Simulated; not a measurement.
# S7KP2Be, r2SCAN: a self-consistent calculation at fixed positions

Program: an electronic-structure code (development build), plane waves with its own PAW datasets. The cell is a known structure type with other elements put in, at an estimated volume. It was generated, and needn't be a real material.

## Input

Lengths are in Å, energies in eV and positions fractional. Keys for the starting density, mixing and convergence are left out.

```yaml
crystal:
  lattice:
    - [4.303027, 4.901918, 0.0]
    - [4.303027, -4.901918, 0.0]
    - [0.961511, 0.0, -6.135902]
  atoms:
    - { symbol: S, position: [0.7083, 0.6281, 0.296] }
    - { symbol: S, position: [0.3719, 0.2917, 0.704] }
    - { symbol: S, position: [0.8905, 0.5137, 0.824] }
    - { symbol: S, position: [0.4863, 0.1095, 0.176] }
    - { symbol: K, position: [0.916, 0.084, 0.5] }
    - { symbol: P, position: [0.9627, 0.6395, 0.0868] }
    - { symbol: P, position: [0.3605, 0.0373, 0.9132] }
    - { symbol: Be, position: [0.5, 0.5, 0.0] }
    - { symbol: S, position: [0.0375, 0.9625, 0.0] }
    - { symbol: S, position: [0.1772, 0.5294, 0.2538] }
    - { symbol: S, position: [0.4706, 0.8228, 0.7462] }
kpoints:
  mp_grid: { grid: [3, 3, 3], shift: [0.5, 0.5, 0.5] }
magnetization:
  spin_polarized: false
scf:
  occupations: { method: fermi_dirac, width: 0.0247 }
  lower_state_search: "off"
hamiltonian:
  pseudopotentials: { kind: paw }
  xc: r2scan
basis:
  ecutwfc: 500
```

## Result

- Free energy: -9499.5131 eV per cell, -863.5921 eV per atom (its zero depends on the PAW datasets)
- Energy extrapolated to zero smearing: -9499.5035 eV per cell
- Valence electrons: 63
- k-points at the start of the run: 10
- Spin: not polarised

Electrons near each atom are the smooth valence density's integral over a sphere (radii in Å: S 1.32, K 1.40, P 1.39, Be 1.31). The spheres may overlap, only waves up to 11 Å⁻¹ are summed, and the values aren't ionic charges.

| Atom | Electrons |
|---|---|
| S 1 | 5.45 |
| S 2 | 5.45 |
| S 3 | 5.44 |
| S 4 | 5.44 |
| K 5 | 7.80 |
| P 6 | 5.83 |
| P 7 | 5.83 |
| Be 8 | 1.21 |
| S 9 | 5.58 |
| S 10 | 5.45 |
| S 11 | 5.45 |

Long-wave Fourier components of the smooth valence density, as its integral over the cell times exp(-iG·r), in electrons:

| h k l | d, Å | Re | Im |
|---|---|---|---|
| 0 1 0 | 6.423 | 2.68 | 0.86 |
| 1 0 0 | 6.423 | 2.68 | -0.86 |
| 0 0 1 | 6.136 | 6.61 | 0.00 |
| 1 -1 0 | 4.902 | 1.49 | -5.14 |
| 0 1 1 | 4.721 | 1.67 | 8.61 |
| 1 0 1 | 4.721 | 1.67 | -8.61 |
| 1 1 0 | 4.251 | -6.28 | 0.00 |
| 0 1 -1 | 4.198 | -3.55 | 1.15 |
| 1 0 -1 | 4.198 | -3.55 | -1.15 |
| 1 -1 1 | 3.830 | -4.91 | -12.0 |
| 1 -1 -1 | 3.830 | -4.91 | -12.0 |
| 1 1 1 | 3.779 | -0.60 | 0.00 |
| 1 1 -1 | 3.266 | -10.7 | 0.00 |
| 0 2 0 | 3.212 | 8.60 | -9.48 |

This state isn't known to be the ground state.
